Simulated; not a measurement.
# Se2AuNa, PBE: a self-consistent calculation at fixed positions

Program: an electronic-structure code (development build), plane waves with its own PAW datasets. The cell is a known structure type with other elements put in, at an estimated volume. It was generated, and needn't be a real material.

## Input

Lengths are in Å, energies in eV and positions fractional. Keys for the starting density, mixing and convergence are left out.

```yaml
crystal:
  lattice:
    - [3.764184, 0.0, 0.0]
    - [-1.882092, 3.259883, 0.0]
    - [0.0, -2.173252, 7.121033]
  atoms:
    - { symbol: Se, position: [0.2322, 0.4644, 0.6966] }
    - { symbol: Se, position: [0.7678, 0.5356, 0.3034] }
    - { symbol: Au, position: [0.5, 0.0, 0.5] }
    - { symbol: Na, position: [0.0, 0.0, 0.0] }
kpoints:
  mp_grid: { grid: [6, 6, 3], shift: [0.0, 0.5, 0.5] }
magnetization:
  spin_polarized: false
scf:
  occupations: { method: fermi_dirac }
  lower_state_search: "off"
hamiltonian:
  pseudopotentials: { kind: paw }
  xc: pbe
basis:
  ecutwfc: 420
```

## Result

- Free energy: -25574.8938 eV per cell, -6393.7235 eV per atom (its zero depends on the PAW datasets)
- Energy extrapolated to zero smearing: -25574.8496 eV per cell
- Valence electrons: 60
- k-points at the start of the run: 33
- Spin: not polarised

Electrons near each atom are the smooth valence density's integral over a sphere (radii in Å: Se 1.40, Au 1.40, Na 1.40). The spheres may overlap, only waves up to 11 Å⁻¹ are summed, and the values aren't ionic charges.

| Atom | Electrons |
|---|---|
| Se 1 | 15.08 |
| Se 2 | 15.08 |
| Au 3 | 17.99 |
| Na 4 | 8.28 |

Long-wave Fourier components of the smooth valence density, as the integral over the cell of the density times exp(-iG·r), in electrons:

| h k l | d, Å | Re | Im |
|---|---|---|---|
| 0 0 1 | 7.121 | -18.7 | 0.00 |
| 0 0 2 | 3.561 | 1.51 | 0.00 |
| 0 1 -1 | 3.223 | -3.02 | 0.00 |
| 1 0 0 | 3.223 | -3.03 | 0.00 |
| 1 -1 0 | 3.223 | -3.03 | 0.00 |
| 0 1 0 | 3.118 | -2.97 | 0.00 |
| 1 0 -1 | 3.118 | -2.93 | 0.00 |
| 1 -1 1 | 3.118 | -2.93 | 0.00 |
| 1 0 1 | 2.783 | 35.9 | 0.00 |
| 1 -1 -1 | 2.783 | 35.9 | 0.00 |
| 0 1 -2 | 2.783 | 36.0 | 0.00 |
| 0 1 1 | 2.592 | 6.49 | 0.00 |
| 1 0 -2 | 2.592 | 6.49 | 0.00 |
| 1 -1 2 | 2.592 | 6.49 | 0.00 |

This state isn't known to be the ground state.
